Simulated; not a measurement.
# N6SnCu, a composed functional: a self-consistent calculation at fixed positions

Program: an electronic-structure code (development build), plane waves with its own PAW datasets. The cell is a known structure type with other elements put in, at an estimated volume. It was generated, and needn't be a real material.

## Input

Lengths are in Å, energies in eV and positions fractional. Keys for the starting density, mixing and convergence are left out.

```yaml
crystal:
  lattice:
    - [2.847955, 1.426312, 4.042876]
    - [-2.144274, 4.332905, 0.0]
    - [-2.363411, 1.426312, 4.042876]
  atoms:
    - { symbol: "N", position: [0.748, 0.247, 0.123] }
    - { symbol: "N", position: [0.252, 0.753, 0.877] }
    - { symbol: "N", position: [0.737, 0.61, 0.529] }
    - { symbol: "N", position: [0.263, 0.39, 0.471] }
    - { symbol: Sn, position: [0.5, 0.5, 0.0] }
    - { symbol: Cu, position: [0.0, 0.0, 0.0] }
    - { symbol: "N", position: [0.25, 0.133, 0.114] }
    - { symbol: "N", position: [0.75, 0.867, 0.886] }
kpoints:
  mp_grid: { grid: [4, 5, 5], shift: [0.0, 0.5, 0.0] }
magnetization:
  spin_polarized: false
scf:
  occupations: { method: cold, width: 0.0542 }
  lower_state_search: "off"
hamiltonian:
  pseudopotentials: { kind: paw }
  xc: { exchange: slater, correlation: lyp }
basis:
  ecutwfc: 420
```

## Result

- Free energy: -14524.3475 eV per cell, -1815.5434 eV per atom (its zero depends on the PAW datasets)
- Energy extrapolated to zero smearing: -14524.3473 eV per cell
- Valence electrons: 63
- k-points at the start of the run: 51
- Spin: not polarised

Electrons near each atom are the smooth valence density's integral over a sphere (radii in Å: N 1.02, Sn 1.40, Cu 1.40). The spheres may overlap, only waves up to 11 Å⁻¹ are summed, and the values aren't ionic charges.

| Atom | Electrons |
|---|---|
| N 1 | 4.61 |
| N 2 | 4.61 |
| N 3 | 4.54 |
| N 4 | 4.54 |
| Sn 5 | 14.67 |
| Cu 6 | 20.10 |
| N 7 | 4.60 |
| N 8 | 4.60 |

Long-wave Fourier components of the smooth valence density, as its integral over the cell times exp(-iG·r), in electrons:

| h k l | d, Å | Re | Im |
|---|---|---|---|
| 1 0 0 | 4.384 | 5.21 | 0.00 |
| 0 1 0 | 4.086 | 5.40 | 0.00 |
| 1 0 1 | 4.043 | 5.51 | 0.00 |
| 0 1 1 | 3.988 | 5.87 | 0.00 |
| 0 0 1 | 3.669 | 28.4 | 0.00 |
| 1 1 1 | 3.518 | 27.6 | 0.00 |
| 1 -1 0 | 3.516 | 27.5 | 0.00 |
| 1 1 0 | 2.645 | 19.0 | 0.00 |
| 1 -1 -1 | 2.590 | 17.5 | 0.00 |
| 2 0 1 | 2.564 | 17.6 | 0.00 |
| 1 -1 1 | 2.490 | 13.7 | 0.00 |
| 1 1 2 | 2.445 | 11.6 | 0.00 |
| 0 2 1 | 2.416 | 11.8 | 0.00 |
| 1 0 -1 | 2.285 | 7.17 | 0.00 |

This state isn't known to be the ground state.
